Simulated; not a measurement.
# Ti5Se8Tl, PBE: a self-consistent calculation at fixed positions

Program: an electronic-structure code (development build), plane waves with its own PAW datasets. The cell is strained, with displaced atoms. It was generated, and needn't be a real material.

## Input

Lengths are in Å, energies in eV and positions fractional. Keys for the starting density, mixing and convergence are left out.

```yaml
crystal:
  lattice:
    - [-0.214763, 3.504105, 0.022833]
    - [9.965212, -2.314611, 0.186876]
    - [2.148173, -0.189505, -8.774344]
  atoms:
    - { symbol: Ti, position: [0.171667, 0.315426, 0.495135] }
    - { symbol: Ti, position: [0.857158, 0.696224, 0.480749] }
    - { symbol: Ti, position: [0.801925, 0.585154, 0.850036] }
    - { symbol: Ti, position: [0.222738, 0.407341, 0.156432] }
    - { symbol: Se, position: [0.682129, 0.309155, 0.016404] }
    - { symbol: Se, position: [0.357693, 0.688244, 0.003257] }
    - { symbol: Se, position: [0.943612, 0.852948, 0.677543] }
    - { symbol: Se, position: [0.113126, 0.15484, 0.317874] }
    - { symbol: Ti, position: [0.468903, 0.006656, 0.487529] }
    - { symbol: Se, position: [0.225099, 0.520538, 0.666661] }
    - { symbol: Se, position: [0.811581, 0.489127, 0.335743] }
    - { symbol: Se, position: [0.585716, 0.184918, 0.679846] }
    - { symbol: Se, position: [0.39737, 0.838127, 0.319951] }
    - { symbol: Tl, position: [0.035667, 0.000145, 0.011729] }
kpoints:
  mp_grid: { grid: [5, 2, 2], shift: [0.0, 0.0, 0.5] }
magnetization:
  spin_polarized: false
scf:
  occupations: { method: fermi_dirac }
  lower_state_search: "off"
hamiltonian:
  pseudopotentials: { kind: paw }
  xc: pbe
basis:
  ecutwfc: 420
```

## Result

- Free energy: -67709.2643 eV per cell, -4836.3760 eV per atom (its zero depends on the PAW datasets)
- Energy extrapolated to zero smearing: -67709.0697 eV per cell
- Valence electrons: 201
- k-points at the start of the run: 10
- Spin: not polarised

Electrons near each atom are the smooth valence density's integral over a sphere (radii in Å: Ti 1.40, Se 1.40, Tl 1.40). The spheres may overlap, only waves up to 11 Å⁻¹ are summed, and the values aren't ionic charges.

| Atom | Electrons |
|---|---|
| Ti 1 | 10.94 |
| Ti 2 | 10.91 |
| Ti 3 | 10.86 |
| Ti 4 | 11.02 |
| Se 5 | 15.13 |
| Se 6 | 15.03 |
| Se 7 | 15.07 |
| Se 8 | 15.22 |
| Ti 9 | 10.94 |
| Se 10 | 15.14 |
| Se 11 | 15.19 |
| Se 12 | 15.04 |
| Se 13 | 15.20 |
| Tl 14 | 11.12 |

Long-wave Fourier components of the smooth valence density, as the integral over the cell of the density times exp(-iG·r), in electrons:

| h k l | d, Å | Re | Im |
|---|---|---|---|
| 0 1 0 | 9.576 | -13.9 | -1.27 |
| 0 0 1 | 8.815 | -19.7 | -5.61 |
| 0 1 1 | 7.320 | -21.5 | -1.74 |
| 0 1 -1 | 5.884 | -1.32 | 1.71 |
| 0 2 0 | 4.788 | -3.59 | 1.37 |
| 0 2 1 | 4.649 | 11.5 | -1.87 |
| 0 0 2 | 4.407 | 9.72 | -0.51 |
| 0 1 2 | 4.379 | -9.17 | 1.37 |
| 0 2 -1 | 3.872 | -18.3 | -0.86 |
| 0 1 -2 | 3.711 | 12.8 | 0.80 |
| 0 2 2 | 3.660 | 1.14 | 2.00 |
| 1 -1 0 | 3.499 | -7.91 | -8.02 |
| 1 0 0 | 3.364 | 6.86 | -8.22 |
| 1 -1 -1 | 3.316 | -11.3 | 3.95 |

This state isn't known to be the ground state.
